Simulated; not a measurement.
# V6Pd2, a composed functional: a self-consistent calculation at fixed positions

Program: an electronic-structure code (development build), plane waves with its own PAW datasets. The cell matches entry 1538798 of the Crystallography Open Database, at 0.993 times its volume per atom.

## Input

Lengths are in Å, energies in eV and positions fractional. Keys for the starting density, mixing and convergence are left out.

```yaml
crystal:
  lattice:
    - [4.804776, 0.0, 0.0]
    - [0.0, 4.804776, 0.0]
    - [0.0, 0.0, 4.804776]
  atoms:
    - { symbol: V, position: [0.25, 0.0, 0.5] }
    - { symbol: V, position: [0.5, 0.75, 0.0] }
    - { symbol: V, position: [0.75, 0.0, 0.5] }
    - { symbol: V, position: [0.5, 0.25, 0.0] }
    - { symbol: V, position: [0.0, 0.5, 0.75] }
    - { symbol: V, position: [0.0, 0.5, 0.25] }
    - { symbol: Pd, position: [0.0, 0.0, 0.0] }
    - { symbol: Pd, position: [0.5, 0.5, 0.5] }
kpoints:
  mp_grid: { grid: [2, 2, 2], shift: [0, 0, 0] }
magnetization:
  spin_polarized: false
scf:
  occupations: { method: fermi_dirac, width: 0.0321 }
hamiltonian:
  pseudopotentials: { kind: paw }
  xc:
    exchange: pbe
    correlation: pbe
    exx: [{ coeff: 0.324, omega: 1.113 }, { coeff: 0.033 }]
basis:
  ecutwfc: 420
```

## Result

The hybrid ran on the mesh above. Its free energy and density were then corrected to a 4×4×4 mesh, by adding the change that a PBE run showed between the two meshes.

- Free energy: -31421.9029 eV per cell, -3927.7379 eV per atom (its zero depends on the PAW datasets)
- Valence electrons: 114
- k-points at the start of the run: 4
- Spin: not polarised

Electrons near each atom are the smooth valence density's integral over a sphere (radii in Å: V 1.40, Pd 1.40). The spheres may overlap, only waves up to 11 Å⁻¹ are summed, and the values aren't ionic charges.

| Atom | Electrons |
|---|---|
| V 1 | 12.38 |
| V 2 | 12.38 |
| V 3 | 12.38 |
| V 4 | 12.38 |
| V 5 | 12.38 |
| V 6 | 12.38 |
| Pd 7 | 17.70 |
| Pd 8 | 17.70 |

Long-wave Fourier components of the smooth valence density, as its integral over the cell times exp(-iG·r), in electrons:

| h k l | d, Å | Re | Im |
|---|---|---|---|
| 0 1 1 | 3.397 | 7.31 | 0.00 |
| 0 1 -1 | 3.397 | 7.31 | 0.00 |
| 1 0 1 | 3.397 | 7.31 | 0.00 |
| 1 0 -1 | 3.397 | 7.31 | 0.00 |
| 1 1 0 | 3.397 | 7.31 | 0.00 |
| 1 -1 0 | 3.397 | 7.31 | 0.00 |
| 0 0 2 | 2.402 | 32.7 | 0.00 |
| 0 2 0 | 2.402 | 32.7 | 0.00 |
| 2 0 0 | 2.402 | 32.7 | 0.00 |
| 0 1 2 | 2.149 | 24.3 | 0.00 |
| 0 1 -2 | 2.149 | 24.3 | 0.00 |
| 0 2 1 | 2.149 | -24.3 | 0.00 |
| 0 2 -1 | 2.149 | -24.3 | 0.00 |
| 1 0 2 | 2.149 | -24.3 | 0.00 |

This state isn't known to be the ground state.
